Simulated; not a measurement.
# Si2Ni2PrC, PBE +U with spin-orbit coupling: a self-consistent calculation at fixed positions

Program: an electronic-structure code (development build), plane waves with its own PAW datasets. The cell is a known structure type with other elements put in, at an estimated volume. It was generated, and needn't be a real material.

## Input

Lengths are in Å, energies in eV and positions fractional. Keys for the starting density, mixing and convergence are left out.

```yaml
crystal:
  lattice:
    - [4.134627, 0.0, 0.0]
    - [0.0, 4.134627, 0.0]
    - [0.0, 0.0, 5.307539]
  atoms:
    - { symbol: Si, position: [0.5, 0.5, 0.2788] }
    - { symbol: Si, position: [0.5, 0.5, 0.7212] }
    - { symbol: Ni, position: [0.0, 0.5, 0.0], spin: 2, spin_axis: [0.35756, 0.90682, -0.22323] }
    - { symbol: Ni, position: [0.5, 0.0, 0.0], spin: 2, spin_axis: [0.35756, 0.90682, -0.22323] }
    - { symbol: Pr, position: [0.0, 0.0, 0.5], spin: 2, spin_axis: [0.35756, 0.90682, -0.22323] }
    - { symbol: C, position: [0.0, 0.0, 0.0] }
kpoints:
  mp_grid: { grid: [4, 4, 4], shift: [0.0, 0.0, 0.5] }
magnetization:
  noncollinear: true
  spin_orbit: true
scf:
  occupations: { method: fermi_dirac }
hamiltonian:
  pseudopotentials: { kind: paw_fr }
  xc: pbe
  hubbard:
    projectors: all-electron-ortho-atomic
    sites: [{ species: Pr, l: f, u_eff: 6.71 }]
basis:
  ecutwfc: 420
```

## Result

- Free energy: -20144.2402 eV per cell, -3357.3734 eV per atom (its zero depends on the PAW datasets)
- Energy extrapolated to zero smearing: -20144.1950 eV per cell
- Valence electrons: 61
- k-points at the start of the run: 32
- Spin: spinor wavefunctions
- Total spin moment of the cell: about (-0.1, 1.2, -1.2) μB

Electrons near each atom are the smooth valence density's integral over a sphere (radii in Å: Si 1.40, Ni 1.38, Pr 1.40, C 1.06). The spheres may overlap, only waves up to 11 Å⁻¹ are summed, and the values aren't ionic charges. The spin moments are the program's own, under a smooth weight round each atom that overlaps its neighbours', so an atom can show some of a neighbour's spin and they needn't add up to the total.

| Atom | Electrons | Spin moment (x, y, z), μB |
|---|---|---|
| Si 1 | 3.46 | 0.00, -0.01, 0.01 |
| Si 2 | 3.46 | 0.00, -0.01, 0.01 |
| Ni 3 | 17.83 | 0.00, 0.00, 0.01 |
| Ni 4 | 17.83 | 0.00, 0.00, 0.01 |
| Pr 5 | 10.46 | -0.11, 1.15, -1.12 |
| C 6 | 3.61 | 0.00, -0.01, 0.02 |

Eigenvalues of the Hubbard occupation matrices (spin and orbital together):

- Pr 5 4f: 0.00 0.00 0.00 0.00 0.00 0.01 0.01 0.01 0.01 0.01 0.01 0.01 0.99 0.99

Long-wave Fourier components of the smooth valence density, as its integral over the cell times exp(-iG·r), in electrons:

| h k l | d, Å | Re | Im |
|---|---|---|---|
| 0 0 1 | 5.308 | 25.4 | 0.00 |
| 0 1 0 | 4.135 | 6.98 | 0.00 |
| 1 0 0 | 4.135 | 6.98 | 0.00 |
| 0 1 1 | 3.262 | -3.18 | 0.00 |
| 0 1 -1 | 3.262 | -3.17 | 0.00 |
| 1 0 1 | 3.262 | -3.18 | 0.00 |
| 1 0 -1 | 3.262 | -3.18 | 0.00 |
| 1 1 0 | 2.924 | -17.3 | 0.00 |
| 1 -1 0 | 2.924 | -17.3 | 0.00 |
| 0 0 2 | 2.654 | 30.7 | 0.00 |
| 1 1 1 | 2.561 | -27.6 | 0.00 |
| 1 1 -1 | 2.561 | -27.6 | 0.00 |
| 1 -1 1 | 2.561 | -27.6 | 0.00 |
| 1 -1 -1 | 2.561 | -27.6 | 0.00 |

This state isn't known to be the ground state. An open f shell has many self-consistent states, and a run often ends in a higher one.
